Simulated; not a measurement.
# F6ZrNb, B3LYP: a self-consistent calculation at fixed positions

Program: an electronic-structure code (development build), plane waves with its own PAW datasets. The cell is a known structure type with other elements put in, at an estimated volume. It was generated, and needn't be a real material.

## Input

Lengths are in Å, energies in eV and positions fractional. Keys for the starting density, mixing and convergence are left out.

```yaml
crystal:
  lattice:
    - [0.0, 4.091776, 4.091776]
    - [4.091776, 0.0, 4.091776]
    - [4.091776, 4.091776, 0.0]
  atoms:
    - { symbol: F, position: [0.24575, 0.75425, 0.24575] }
    - { symbol: F, position: [0.24575, 0.75425, 0.75425] }
    - { symbol: F, position: [0.75425, 0.24575, 0.75425] }
    - { symbol: F, position: [0.75425, 0.24575, 0.24575] }
    - { symbol: F, position: [0.24575, 0.24575, 0.75425] }
    - { symbol: F, position: [0.75425, 0.75425, 0.24575] }
    - { symbol: Zr, position: [0.0, 0.0, 0.0] }
    - { symbol: Nb, position: [0.5, 0.5, 0.5] }
kpoints:
  mp_grid: { grid: [2, 2, 2], shift: [0, 0, 0] }
magnetization:
  spin_polarized: false
scf:
  occupations: { method: fermi_dirac }
hamiltonian:
  pseudopotentials: { kind: paw }
  xc: b3lyp
total_charge: 1
basis:
  ecutwfc: 420
```

## Result

The hybrid ran on the mesh above. Its free energy and density were then corrected to a 4×4×4 mesh, by adding the change that a BLYP run showed between the two meshes.

- Free energy: -13639.2133 eV per cell, -1704.9017 eV per atom (its zero depends on the PAW datasets)
- Valence electrons: 66
- k-points at the start of the run: 3
- Spin: not polarised

Electrons near each atom are the smooth valence density's integral over a sphere (radii in Å: F 0.96, Zr 1.40, Nb 1.40). The spheres may overlap, only waves up to 11 Å⁻¹ are summed, and the values aren't ionic charges.

| Atom | Electrons |
|---|---|
| F 1 | 6.78 |
| F 2 | 6.78 |
| F 3 | 6.78 |
| F 4 | 6.78 |
| F 5 | 6.78 |
| F 6 | 6.78 |
| Zr 7 | 10.34 |
| Nb 8 | 11.18 |

Long-wave Fourier components of the smooth valence density, as its integral over the cell times exp(-iG·r), in electrons:

| h k l | d, Å | Re | Im |
|---|---|---|---|
| 0 1 1 | 4.092 | 28.4 | 0.00 |
| 1 0 1 | 4.092 | 28.4 | 0.00 |
| 1 1 0 | 4.092 | 28.4 | 0.00 |
| 0 1 -1 | 2.893 | 1.20 | 0.00 |
| 1 0 -1 | 2.893 | 1.20 | 0.00 |
| 1 1 2 | 2.893 | 1.20 | 0.00 |
| 1 2 1 | 2.893 | 1.20 | 0.00 |
| 1 -1 0 | 2.893 | 1.20 | 0.00 |
| 2 1 1 | 2.893 | 1.20 | 0.00 |
| 1 1 -1 | 2.467 | -0.99 | 0.00 |
| 1 2 0 | 2.467 | -0.99 | 0.00 |
| 2 1 0 | 2.467 | -0.99 | 0.00 |
| 2 2 1 | 2.467 | -0.99 | 0.00 |
| 0 1 2 | 2.467 | -0.99 | 0.00 |

This state isn't known to be the ground state.
